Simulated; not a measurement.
# Pr2Hg2, PBE: a self-consistent calculation at fixed positions

Program: an electronic-structure code (development build), plane waves with its own PAW datasets. The cell is a known structure type with other elements put in, at an estimated volume. It was generated, and needn't be a real material.

## Input

Lengths are in Å, energies in eV and positions fractional. Keys for the starting density, mixing and convergence are left out.

```yaml
crystal:
  lattice:
    - [3.22904905, 3.22904905, 6.4580981]
    - [-3.22904905, 3.22904905, 0.0]
    - [3.22904905, 3.22904905, 0.0]
  atoms:
    - { symbol: Pr, position: [0.25, 0.0, 0.25] }
    - { symbol: Pr, position: [0.75, 0.5, 0.25] }
    - { symbol: Hg, position: [0.0, 0.0, 0.0] }
    - { symbol: Hg, position: [0.5, 0.5, 0.0] }
kpoints:
  mp_grid: { grid: [3, 4, 5], shift: [0.0, 0.5, 0.0] }
magnetization:
  spin_polarized: true
scf:
  occupations: { method: gaussian, width: 0.0699 }
hamiltonian:
  pseudopotentials: { kind: paw }
  xc: pbe
basis:
  ecutwfc: 420
```

## Result

- Free energy: -41493.8810 eV per cell, -10373.4702 eV per atom (its zero depends on the PAW datasets)
- Energy extrapolated to zero smearing: -41493.8699 eV per cell
- Valence electrons: 66
- k-points at the start of the run: 16
- Spin: collinear
- Total spin moment of the cell: about 5.7 μB

Electrons near each atom are the smooth valence density's integral over a sphere (radii in Å: Pr 1.40, Hg 1.40). The spheres may overlap, only waves up to 11 Å⁻¹ are summed, and the values aren't ionic charges. The spin moments are the program's own, from other spheres that don't overlap.

| Atom | Electrons | Spin moment, μB |
|---|---|---|
| Pr 1 | 10.59 | 2.33 |
| Pr 2 | 10.59 | 2.33 |
| Hg 3 | 18.86 | 0.07 |
| Hg 4 | 18.86 | 0.07 |

Long-wave Fourier components of the smooth valence density, as its integral over the cell times exp(-iG·r), in electrons:

| h k l | d, Å | Re | Im |
|---|---|---|---|
| 0 0 1 | 3.729 | 29.2 | -14.5 |
| 1 1 0 | 3.729 | 29.2 | -14.4 |
| 1 -1 0 | 3.729 | 29.2 | -14.4 |
| 2 0 1 | 3.729 | 29.2 | 14.5 |
| 1 1 1 | 3.229 | 13.9 | 0.00 |
| 1 -1 1 | 3.229 | 13.9 | 0.00 |
| 2 0 0 | 3.229 | 13.9 | -0.01 |
| 0 2 0 | 2.283 | 25.8 | 0.00 |
| 1 1 -1 | 2.283 | 25.8 | 0.00 |
| 1 -1 -1 | 2.283 | 25.8 | 0.00 |
| 2 0 2 | 2.283 | 25.8 | 0.00 |
| 3 1 1 | 2.283 | 25.8 | 0.00 |
| 3 -1 1 | 2.283 | 25.8 | 0.00 |
| 2 0 -1 | 1.947 | 14.7 | -4.56 |

This state isn't known to be the ground state. An open f shell has many self-consistent states, and a run often ends in a higher one.
